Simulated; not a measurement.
# Pt3BLa, PBE: a self-consistent calculation at fixed positions

Program: an electronic-structure code (development build), plane waves with its own PAW datasets. The cell is a known structure type with other elements put in, then strained and with its atoms displaced. It was generated, and needn't be a real material.

## Input

Lengths are in Å, energies in eV and positions fractional. Keys for the starting density, mixing and convergence are left out.

```yaml
crystal:
  lattice:
    - [3.997499, 0.01741, 0.012133]
    - [0.01741, 3.899632, -0.15057]
    - [0.01537, -0.190748, 5.216637]
  atoms:
    - { symbol: Pt, position: [0.015377, 0.463151, 0.483593] }
    - { symbol: Pt, position: [0.498013, 0.024921, 0.501585] }
    - { symbol: B, position: [0.507238, 0.478196, 0.67865] }
    - { symbol: La, position: [0.991586, 0.997683, 0.038377] }
    - { symbol: Pt, position: [0.498229, 0.444426, 0.1043] }
kpoints:
  mp_grid: { grid: [5, 5, 4], shift: [0.0, 0.0, 0.5] }
magnetization:
  spin_polarized: false
scf:
  occupations: { method: fermi_dirac }
  lower_state_search: "off"
hamiltonian:
  pseudopotentials: { kind: paw }
  xc: pbe
basis:
  ecutwfc: 420
```

## Result

- Free energy: -43978.1057 eV per cell, -8795.6211 eV per atom (its zero depends on the PAW datasets)
- Energy extrapolated to zero smearing: -43978.0872 eV per cell
- Valence electrons: 68
- k-points at the start of the run: 50
- Spin: not polarised

Electrons near each atom are the smooth valence density's integral over a sphere (radii in Å: Pt 1.40, B 1.15, La 1.40). The spheres may overlap, only waves up to 11 Å⁻¹ are summed, and the values aren't ionic charges.

| Atom | Electrons |
|---|---|
| Pt 1 | 17.24 |
| Pt 2 | 17.33 |
| B 3 | 3.15 |
| La 4 | 8.50 |
| Pt 5 | 17.34 |

Long-wave Fourier components of the smooth valence density, as the integral over the cell of the density times exp(-iG·r), in electrons:

| h k l | d, Å | Re | Im |
|---|---|---|---|
| 0 0 1 | 5.205 | -11.7 | -10.3 |
| 1 0 0 | 3.997 | -9.33 | -1.20 |
| 0 1 0 | 3.891 | -8.18 | -9.82 |
| 0 1 -1 | 3.236 | -1.40 | -3.97 |
| 1 0 1 | 3.180 | -4.33 | 4.56 |
| 1 0 -1 | 3.160 | -3.95 | -1.87 |
| 0 1 1 | 3.010 | -6.25 | 6.55 |
| 1 1 0 | 2.801 | -5.83 | 4.07 |
| 1 -1 0 | 2.776 | -5.27 | -1.91 |
| 0 0 2 | 2.603 | 23.0 | -9.59 |
| 1 1 -1 | 2.519 | 25.0 | 6.64 |
| 1 -1 1 | 2.510 | 24.9 | -7.69 |
| 1 1 1 | 2.417 | 26.9 | -1.49 |
| 1 -1 -1 | 2.392 | 25.7 | 0.61 |

This state isn't known to be the ground state.
